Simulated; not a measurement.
# Sr4In2Ta2O12, r2SCAN: a self-consistent calculation at fixed positions

Program: an electronic-structure code (development build), plane waves with its own PAW datasets. The cell is strained, with displaced atoms. It was generated, and needn't be a real material.

## Input

Lengths are in Å, energies in eV and positions fractional. Keys for the starting density, mixing and convergence are left out.

```yaml
crystal:
  lattice:
    - [2.841946, 2.863929, 4.093337]
    - [5.713458, -5.661728, -0.058787]
    - [2.889456, 2.815744, -4.083853]
  atoms:
    - { symbol: Sr, position: [0.49956, 0.248721, 0.004372] }
    - { symbol: Sr, position: [0.994298, 0.747803, 0.506281] }
    - { symbol: Sr, position: [0.01453, 0.255494, 0.495431] }
    - { symbol: Sr, position: [0.503212, 0.752058, 0.990314] }
    - { symbol: In, position: [0.005463, 0.99557, 0.994911] }
    - { symbol: In, position: [0.50238, 0.502506, 0.499631] }
    - { symbol: Ta, position: [0.503644, 0.999828, 0.502469] }
    - { symbol: Ta, position: [0.007359, 0.500681, 0.010732] }
    - { symbol: O, position: [0.261747, 0.013852, 0.769127] }
    - { symbol: O, position: [0.777581, 0.521095, 0.269379] }
    - { symbol: O, position: [0.221407, 0.477994, 0.732336] }
    - { symbol: O, position: [0.724888, 0.97746, 0.23109] }
    - { symbol: O, position: [0.219211, 0.007773, 0.289691] }
    - { symbol: O, position: [0.717305, 0.511779, 0.787014] }
    - { symbol: O, position: [0.515497, 0.25142, 0.447623] }
    - { symbol: O, position: [0.026806, 0.747157, 0.948234] }
    - { symbol: O, position: [0.28035, 0.48602, 0.210618] }
    - { symbol: O, position: [0.793359, 0.992569, 0.72048] }
    - { symbol: O, position: [0.981101, 0.254437, 0.045225] }
    - { symbol: O, position: [0.47277, 0.754041, 0.547748] }
kpoints:
  mp_grid: { grid: [3, 3, 3], shift: [0.5, 0.5, 0.5] }
magnetization:
  spin_polarized: false
scf:
  occupations: { method: fermi_dirac }
  lower_state_search: "off"
hamiltonian:
  pseudopotentials: { kind: paw }
  xc: r2scan
basis:
  ecutwfc: 500
```

## Result

- Free energy: -52181.9898 eV per cell, -2609.0995 eV per atom (its zero depends on the PAW datasets)
- Energy extrapolated to zero smearing: -52181.9898 eV per cell
- Valence electrons: 164
- k-points at the start of the run: 14
- Spin: not polarised

Electrons near each atom are the smooth valence density's integral over a sphere (radii in Å: Sr 1.40, In 1.40, Ta 1.40, O 0.95). The spheres may overlap, only waves up to 11 Å⁻¹ are summed, and the values aren't ionic charges.

| Atom | Electrons |
|---|---|
| Sr 1 | 8.02 |
| Sr 2 | 8.03 |
| Sr 3 | 8.03 |
| Sr 4 | 8.03 |
| In 5 | 12.19 |
| In 6 | 12.04 |
| Ta 7 | 11.52 |
| Ta 8 | 11.75 |
| O 9 | 5.79 |
| O 10 | 5.79 |
| O 11 | 5.77 |
| O 12 | 5.76 |
| O 13 | 5.77 |
| O 14 | 5.77 |
| O 15 | 5.78 |
| O 16 | 5.81 |
| O 17 | 5.82 |
| O 18 | 5.79 |
| O 19 | 5.78 |
| O 20 | 5.80 |

Long-wave Fourier components of the smooth valence density, as the integral over the cell of the density times exp(-iG·r), in electrons:

| h k l | d, Å | Re | Im |
|---|---|---|---|
| 0 1 0 | 8.043 | -0.36 | 0.75 |
| 1 0 0 | 5.747 | 1.06 | -1.59 |
| 0 0 1 | 5.739 | 0.31 | 0.35 |
| 0 1 1 | 4.711 | -7.37 | 1.24 |
| 1 -1 0 | 4.686 | 4.19 | -0.21 |
| 1 1 0 | 4.666 | 0.04 | 0.03 |
| 0 1 -1 | 4.634 | 5.62 | -1.13 |
| 1 0 -1 | 4.088 | 27.5 | -0.88 |
| 1 0 1 | 4.034 | 30.4 | 0.39 |
| 0 2 0 | 4.021 | 30.6 | 1.70 |
| 1 -1 -1 | 3.668 | -0.36 | -0.80 |
| 1 1 -1 | 3.622 | 0.21 | -1.24 |
| 1 1 1 | 3.619 | 1.17 | 2.74 |
| 1 -1 1 | 3.593 | -0.77 | 1.12 |

This state isn't known to be the ground state.
